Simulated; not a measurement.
# PbYPd2, PBE: a self-consistent calculation at fixed positions

Program: an electronic-structure code (development build), plane waves with its own PAW datasets. The cell is a known structure type with other elements put in, at an estimated volume. It was generated, and needn't be a real material.

## Input

Lengths are in Å, energies in eV and positions fractional. Keys for the starting density, mixing and convergence are left out.

```yaml
crystal:
  lattice:
    - [0.0, 3.379817, 3.379817]
    - [3.379817, 0.0, 3.379817]
    - [3.379817, 3.379817, 0.0]
  atoms:
    - { symbol: Pb, position: [0.0, 0.0, 0.0] }
    - { symbol: "Y", position: [0.5, 0.5, 0.5] }
    - { symbol: Pd, position: [0.25, 0.25, 0.25] }
    - { symbol: Pd, position: [0.75, 0.75, 0.75] }
kpoints:
  mp_grid: { grid: [5, 5, 5], shift: [0.0, 0.0, 0.0] }
magnetization:
  spin_polarized: false
scf:
  occupations: { method: fermi_dirac }
  lower_state_search: "off"
hamiltonian:
  pseudopotentials: { kind: paw }
  xc: pbe
basis:
  ecutwfc: 420
```

## Result

- Free energy: -29703.4769 eV per cell, -7425.8692 eV per atom (its zero depends on the PAW datasets)
- Energy extrapolated to zero smearing: -29703.4465 eV per cell
- Valence electrons: 61
- k-points at the start of the run: 10
- Spin: not polarised

Electrons near each atom are the smooth valence density's integral over a sphere (radii in Å: Pb 1.40, Y 1.40, Pd 1.40). The spheres may overlap, only waves up to 11 Å⁻¹ are summed, and the values aren't ionic charges.

| Atom | Electrons |
|---|---|
| Pb 1 | 12.19 |
| Y 2 | 8.98 |
| Pd 3 | 17.35 |
| Pd 4 | 17.35 |

Long-wave Fourier components of the smooth valence density, as its integral over the cell times exp(-iG·r), in electrons:

| h k l | d, Å | Re | Im |
|---|---|---|---|
| 0 0 1 | 3.903 | 2.63 | 0.00 |
| 0 1 0 | 3.903 | 2.63 | 0.00 |
| 1 0 0 | 3.903 | 2.63 | 0.00 |
| 1 1 1 | 3.903 | 2.63 | 0.00 |
| 0 1 1 | 3.380 | -11.1 | 0.00 |
| 1 0 1 | 3.380 | -11.1 | 0.00 |
| 1 1 0 | 3.380 | -11.1 | 0.00 |
| 0 1 -1 | 2.390 | 28.2 | 0.00 |
| 1 0 -1 | 2.390 | 28.2 | 0.00 |
| 1 1 2 | 2.390 | 28.2 | 0.00 |
| 1 2 1 | 2.390 | 28.2 | 0.00 |
| 1 -1 0 | 2.390 | 28.2 | 0.00 |
| 2 1 1 | 2.390 | 28.2 | 0.00 |
| 0 1 2 | 2.038 | 1.45 | 0.00 |

This state isn't known to be the ground state.
